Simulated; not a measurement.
# LaRu2Si2, PBE: a self-consistent calculation at fixed positions

Program: an electronic-structure code (development build), plane waves with its own PAW datasets. The cell is a slab in vacuum. It was generated, and needn't be a real material.

## Input

Lengths are in Å, energies in eV and positions fractional. Keys for the starting density, mixing and convergence are left out.

```yaml
crystal:
  lattice:
    - [5.702312, 0.0, 0.0]
    - [1.485003, 3.937516, 0.0]
    - [0.0, 0.0, 15.430984]
  atoms:
    - { symbol: La, position: [0.143924, 0.892501, 0.115267] }
    - { symbol: Ru, position: [0.757883, 0.648399, 0.188599] }
    - { symbol: Ru, position: [0.557141, 0.229785, 0.040869] }
    - { symbol: Si, position: [0.454045, 0.28696, 0.215345] }
    - { symbol: Si, position: [0.829913, 0.646745, 0.015223] }
kpoints:
  mp_grid: { grid: [4, 5, 1], shift: [0.0, 0.5, 0.0] }
magnetization:
  spin_polarized: false
scf:
  occupations: { method: fermi_dirac }
  lower_state_search: "off"
hamiltonian:
  pseudopotentials: { kind: paw }
  xc: pbe
basis:
  ecutwfc: 420
```

## Result

- Free energy: -19275.3250 eV per cell, -3855.0650 eV per atom (its zero depends on the PAW datasets)
- Energy extrapolated to zero smearing: -19275.2112 eV per cell
- Valence electrons: 51
- k-points at the start of the run: 11
- Spin: not polarised

Electrons near each atom are the smooth valence density's integral over a sphere (radii in Å: La 1.40, Ru 1.40, Si 1.40). The spheres may overlap, only waves up to 11 Å⁻¹ are summed, and the values aren't ionic charges.

| Atom | Electrons |
|---|---|
| La 1 | 8.25 |
| Ru 2 | 14.83 |
| Ru 3 | 14.87 |
| Si 4 | 3.01 |
| Si 5 | 3.16 |

Long-wave Fourier components of the smooth valence density, as its integral over the cell times exp(-iG·r), in electrons:

| h k l | d, Å | Re | Im |
|---|---|---|---|
| 0 0 1 | 15.431 | 33.5 | -29.5 |
| 0 0 2 | 7.715 | 3.64 | -28.7 |
| 1 0 0 | 5.335 | -8.53 | 13.8 |
| 0 0 3 | 5.144 | -6.08 | -8.95 |
| 1 0 1 | 5.043 | 1.50 | 9.14 |
| 1 0 -1 | 5.043 | -16.8 | 5.43 |
| 1 0 2 | 4.388 | -1.15 | -1.16 |
| 1 0 -2 | 4.388 | -13.1 | -5.26 |
| 0 1 0 | 3.938 | -2.51 | 1.14 |
| 1 1 0 | 3.892 | -3.40 | 5.22 |
| 0 0 4 | 3.858 | 3.33 | 0.92 |
| 0 1 1 | 3.815 | 7.39 | -0.27 |
| 0 1 -1 | 3.815 | -5.52 | -7.48 |
| 1 1 1 | 3.773 | -0.95 | 12.5 |

This state isn't known to be the ground state.
